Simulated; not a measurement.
# La2O2SeS, PBE: a self-consistent calculation at fixed positions

Program: an electronic-structure code (development build), plane waves with its own PAW datasets. The cell is a crystal's, with a point defect. It was generated, and needn't be a real material.

## Input

Lengths are in Å, energies in eV and positions fractional. Keys for the starting density, mixing and convergence are left out.

```yaml
crystal:
  lattice:
    - [2.082118, 3.760335, 0.011993]
    - [-2.098892, 3.770019, -0.00379]
    - [0.027628, 0.00829, 7.436796]
  atoms:
    - { symbol: La, position: [0.339983, 0.320599, 0.288727] }
    - { symbol: La, position: [0.746761, 0.643944, 0.71148] }
    - { symbol: O, position: [0.362439, 0.330181, 0.636817] }
    - { symbol: O, position: [0.663623, 0.700234, 0.3579] }
    - { symbol: Se, position: [0.002714, 0.98381, 0.987767] }
    - { symbol: S, position: [0.018649, 0.979237, 0.547415] }
kpoints:
  mp_grid: { grid: [5, 5, 3], shift: [0.5, 0.5, 0.0] }
magnetization:
  spin_polarized: false
scf:
  occupations: { method: gaussian, width: 0.3 }
  lower_state_search: "off"
hamiltonian:
  pseudopotentials: { kind: paw }
  xc: pbe
basis:
  ecutwfc: 420
```

## Result

- Free energy: -20013.0608 eV per cell, -3335.5101 eV per atom (its zero depends on the PAW datasets)
- Energy extrapolated to zero smearing: -20012.9525 eV per cell
- Valence electrons: 56
- k-points at the start of the run: 38
- Spin: not polarised

Electrons near each atom are the smooth valence density's integral over a sphere (radii in Å: La 1.40, O 0.95, Se 1.40, S 1.32). The spheres may overlap, only waves up to 11 Å⁻¹ are summed, and the values aren't ionic charges.

| Atom | Electrons |
|---|---|
| La 1 | 8.16 |
| La 2 | 8.34 |
| O 3 | 5.56 |
| O 4 | 5.58 |
| Se 5 | 15.00 |
| S 6 | 5.37 |

Long-wave Fourier components of the smooth valence density, as its integral over the cell times exp(-iG·r), in electrons:

| h k l | d, Å | Re | Im |
|---|---|---|---|
| 0 0 1 | 7.437 | -1.87 | 2.59 |
| 1 1 0 | 3.765 | 3.57 | 3.13 |
| 0 0 2 | 3.718 | 3.61 | -0.10 |
| 0 1 0 | 3.662 | 6.08 | 1.54 |
| 1 0 0 | 3.648 | 6.93 | 0.81 |
| 1 1 1 | 3.362 | 13.8 | 1.93 |
| 1 1 -1 | 3.356 | 12.8 | -1.79 |
| 0 1 -1 | 3.293 | 13.3 | 0.48 |
| 1 0 1 | 3.285 | 10.5 | 3.45 |
| 0 1 1 | 3.278 | 11.1 | 1.10 |
| 1 0 -1 | 3.265 | 14.9 | -3.93 |
| 1 1 2 | 2.649 | 20.4 | -0.10 |
| 1 1 -2 | 2.643 | 11.5 | 0.83 |
| 0 1 -2 | 2.616 | 19.6 | -0.19 |

This state isn't known to be the ground state.
